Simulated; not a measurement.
# ReCo3, r2SCAN: a self-consistent calculation at fixed positions

Program: an electronic-structure code (development build), plane waves with its own PAW datasets. The cell is a known structure type with other elements put in, then strained and with its atoms displaced. It was generated, and needn't be a real material.

## Input

Lengths are in Å, energies in eV and positions fractional. Keys for the starting density, mixing and convergence are left out.

```yaml
crystal:
  lattice:
    - [3.664643, -0.012868, 0.019837]
    - [-0.012868, 3.63856, -0.004399]
    - [0.019837, -0.004399, 3.666752]
  atoms:
    - { symbol: Re, position: [0.022728, 0.896523, 0.995835] }
    - { symbol: Co, position: [0.986515, 0.391892, 0.448242] }
    - { symbol: Co, position: [0.516389, 0.911202, 0.49339] }
    - { symbol: Co, position: [0.530325, 0.579181, 0.065723] }
kpoints:
  mp_grid: { grid: [5, 5, 5], shift: [0.0, 0.0, 0.0] }
magnetization:
  spin_polarized: false
scf:
  occupations: { method: gaussian, width: 0.0501 }
  lower_state_search: "off"
hamiltonian:
  pseudopotentials: { kind: paw }
  xc: r2scan
basis:
  ecutwfc: 500
```

## Result

- Free energy: -26271.6436 eV per cell, -6567.9109 eV per atom (its zero depends on the PAW datasets)
- Energy extrapolated to zero smearing: -26271.6406 eV per cell
- Valence electrons: 66
- k-points at the start of the run: 63
- Spin: not polarised

Electrons near each atom are the smooth valence density's integral over a sphere (radii in Å: Re 1.40, Co 1.39). The spheres may overlap, only waves up to 11 Å⁻¹ are summed, and the values aren't ionic charges.

| Atom | Electrons |
|---|---|
| Re 1 | 14.10 |
| Co 2 | 17.10 |
| Co 3 | 17.45 |
| Co 4 | 17.99 |

Long-wave Fourier components of the smooth valence density, as its integral over the cell times exp(-iG·r), in electrons:

| h k l | d, Å | Re | Im |
|---|---|---|---|
| 0 0 1 | 3.667 | -4.37 | -10.3 |
| 1 0 0 | 3.664 | -3.77 | 3.80 |
| 0 1 0 | 3.639 | -3.33 | 11.2 |
| 1 0 1 | 2.606 | -1.74 | 0.41 |
| 1 -1 0 | 2.591 | -2.91 | 12.3 |
| 0 1 -1 | 2.586 | -5.19 | 3.37 |
| 0 1 1 | 2.580 | -5.12 | 16.7 |
| 1 0 -1 | 2.578 | -4.34 | -2.56 |
| 1 1 0 | 2.573 | -3.88 | -17.1 |
| 1 -1 1 | 2.125 | 31.4 | -13.0 |
| 1 1 1 | 2.112 | 22.1 | 7.26 |
| 1 -1 -1 | 2.107 | 24.5 | -11.4 |
| 1 1 -1 | 2.100 | 32.1 | 7.77 |
| 0 0 2 | 1.833 | 25.6 | -0.23 |

This state isn't known to be the ground state.
